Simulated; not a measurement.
# K9Br9, r2SCAN: a self-consistent calculation at fixed positions

Program: an electronic-structure code (development build), plane waves with its own PAW datasets. The cell is a slab in vacuum. It was generated, and needn't be a real material.

## Input

Lengths are in Å, energies in eV and positions fractional. Keys for the starting density, mixing and convergence are left out.

```yaml
crystal:
  lattice:
    - [4.776131, 0.0, 0.0]
    - [-2.388925, -4.133064, 0.0]
    - [0.0, 0.0, 50.29837388]
  atoms:
    - { symbol: K, position: [0.972238, 0.105664, 0.16899155] }
    - { symbol: K, position: [0.583179, 0.460242, 0.24633656] }
    - { symbol: K, position: [0.247214, 0.733118, 0.327956] }
    - { symbol: K, position: [0.845125, 0.117587, 0.41212653] }
    - { symbol: K, position: [0.538764, 0.460898, 0.481187] }
    - { symbol: K, position: [0.283925, 0.84594, 0.56072325] }
    - { symbol: K, position: [0.945287, 0.094837, 0.63896298] }
    - { symbol: K, position: [0.591078, 0.397857, 0.71962967] }
    - { symbol: K, position: [0.198098, 0.694795, 0.79406465] }
    - { symbol: Br, position: [0.333931, 0.822622, 0.21693171] }
    - { symbol: Br, position: [0.904686, 0.144212, 0.28834593] }
    - { symbol: Br, position: [0.579976, 0.41695, 0.36911977] }
    - { symbol: Br, position: [0.17013, 0.671943, 0.44732378] }
    - { symbol: Br, position: [0.926948, 0.045476, 0.52246506] }
    - { symbol: Br, position: [0.563743, 0.344607, 0.58939502] }
    - { symbol: Br, position: [0.256478, 0.769585, 0.67515941] }
    - { symbol: Br, position: [0.966177, 0.077974, 0.75460904] }
    - { symbol: Br, position: [0.541855, 0.384875, 0.83100845] }
kpoints:
  mp_grid: { grid: [4, 4, 1], shift: [0.0, 0.0, 0.0] }
magnetization:
  spin_polarized: false
scf:
  occupations: { method: fermi_dirac }
  lower_state_search: "off"
hamiltonian:
  pseudopotentials: { kind: paw }
  xc: r2scan
efield:
  axis: 3
  dipole_correction: true
basis:
  ecutwfc: 500
```

## Result

- Free energy: -39048.8333 eV per cell, -2169.3796 eV per atom (its zero depends on the PAW datasets)
- Energy extrapolated to zero smearing: -39048.7292 eV per cell
- Valence electrons: 144
- k-points at the start of the run: 10
- Spin: not polarised

Electrons near each atom are the smooth valence density's integral over a sphere (radii in Å: K 1.40, Br 1.40). The spheres may overlap, only waves up to 11 Å⁻¹ are summed, and the values aren't ionic charges.

| Atom | Electrons |
|---|---|
| K 1 | 7.78 |
| K 2 | 7.84 |
| K 3 | 7.80 |
| K 4 | 7.83 |
| K 5 | 7.84 |
| K 6 | 7.95 |
| K 7 | 7.80 |
| K 8 | 7.81 |
| K 9 | 7.81 |
| Br 10 | 6.12 |
| Br 11 | 6.10 |
| Br 12 | 6.10 |
| Br 13 | 6.16 |
| Br 14 | 6.11 |
| Br 15 | 6.17 |
| Br 16 | 6.11 |
| Br 17 | 6.12 |
| Br 18 | 5.94 |

Long-wave Fourier components of the smooth valence density, as its integral over the cell times exp(-iG·r), in electrons:

| h k l | d, Å | Re | Im |
|---|---|---|---|
| 0 0 1 | 50.298 | -53.5 | 0.17 |
| 0 0 2 | 25.149 | -29.2 | 0.09 |
| 0 0 3 | 16.766 | -9.77 | -0.46 |
| 0 0 4 | 12.575 | 12.8 | -0.46 |
| 0 0 5 | 10.060 | 12.9 | -0.27 |
| 0 0 6 | 8.383 | 2.24 | 1.32 |
| 0 0 7 | 7.186 | -0.03 | 0.85 |
| 0 0 8 | 6.287 | -9.56 | 0.72 |
| 0 0 9 | 5.589 | 1.30 | -3.96 |
| 0 0 10 | 5.030 | -7.34 | -1.39 |
| 0 0 11 | 4.573 | 3.66 | 0.32 |
| 0 0 12 | 4.191 | 11.3 | 15.4 |
| 1 -1 0 | 4.136 | 0.04 | -0.61 |
| 1 0 0 | 4.135 | -0.91 | -3.77 |

This state isn't known to be the ground state.
